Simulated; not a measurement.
# Cu2Ba2Te6Y2, r2SCAN: a self-consistent calculation at fixed positions

Program: an electronic-structure code (development build), plane waves with its own PAW datasets. The cell is strained, with displaced atoms. It was generated, and needn't be a real material.

## Input

Lengths are in Å, energies in eV and positions fractional. Keys for the starting density, mixing and convergence are left out.

```yaml
crystal:
  lattice:
    - [4.497066, 0.012664, -0.054271]
    - [2.227374, -7.323357, -0.032932]
    - [0.139186, -0.008897, -11.544917]
  atoms:
    - { symbol: Cu, position: [0.522584, 0.06931, 0.748437] }
    - { symbol: Cu, position: [0.530104, 0.922245, 0.259426] }
    - { symbol: Ba, position: [0.768252, 0.475362, 0.748817] }
    - { symbol: Ba, position: [0.281844, 0.449459, 0.276373] }
    - { symbol: Te, position: [0.370375, 0.317345, 0.951746] }
    - { symbol: Te, position: [0.701371, 0.724005, 0.433131] }
    - { symbol: Te, position: [0.68274, 0.72775, 0.046967] }
    - { symbol: Te, position: [0.353456, 0.247753, 0.555832] }
    - { symbol: "Y", position: [0.039412, 0.994011, 0.027659] }
    - { symbol: "Y", position: [0.079961, 0.954941, 0.482896] }
    - { symbol: Te, position: [0.997552, 0.850799, 0.742293] }
    - { symbol: Te, position: [0.04229, 0.108562, 0.238438] }
kpoints:
  mp_grid: { grid: [4, 3, 2], shift: [0.5, 0.5, 0.5] }
magnetization:
  spin_polarized: false
scf:
  occupations: { method: fermi_dirac }
  lower_state_search: "off"
hamiltonian:
  pseudopotentials: { kind: paw }
  xc: r2scan
basis:
  ecutwfc: 500
```

## Result

- Free energy: -74894.4161 eV per cell, -6241.2013 eV per atom (its zero depends on the PAW datasets)
- Energy extrapolated to zero smearing: -74894.4149 eV per cell
- Valence electrons: 176
- k-points at the start of the run: 12
- Spin: not polarised

Electrons near each atom are the smooth valence density's integral over a sphere (radii in Å: Cu 1.40, Ba 1.40, Te 1.40, Y 1.40). The spheres may overlap, only waves up to 11 Å⁻¹ are summed, and the values aren't ionic charges.

| Atom | Electrons |
|---|---|
| Cu 1 | 18.52 |
| Cu 2 | 18.71 |
| Ba 3 | 7.34 |
| Ba 4 | 7.34 |
| Te 5 | 14.15 |
| Te 6 | 14.36 |
| Te 7 | 14.20 |
| Te 8 | 14.26 |
| Y 9 | 8.85 |
| Y 10 | 8.83 |
| Te 11 | 14.30 |
| Te 12 | 14.54 |

Long-wave Fourier components of the smooth valence density, as the integral over the cell of the density times exp(-iG·r), in electrons:

| h k l | d, Å | Re | Im |
|---|---|---|---|
| 0 0 1 | 11.542 | -1.60 | -3.45 |
| 0 1 0 | 7.330 | 44.8 | 3.56 |
| 0 1 1 | 6.192 | 8.48 | -6.73 |
| 0 1 -1 | 6.183 | -17.9 | 3.35 |
| 0 0 2 | 5.771 | -17.1 | 1.04 |
| 0 1 2 | 4.538 | -33.4 | -5.57 |
| 0 1 -2 | 4.531 | -23.8 | 8.46 |
| 1 0 0 | 4.305 | -20.2 | 1.39 |
| 1 1 0 | 4.292 | -37.5 | 7.58 |
| 1 0 1 | 4.064 | -0.29 | 0.79 |
| 1 1 1 | 4.054 | -26.6 | 4.38 |
| 1 0 -1 | 4.004 | -0.46 | 4.56 |
| 1 1 -1 | 3.992 | 38.3 | -2.40 |
| 0 0 3 | 3.848 | 9.47 | -7.32 |

This state isn't known to be the ground state.
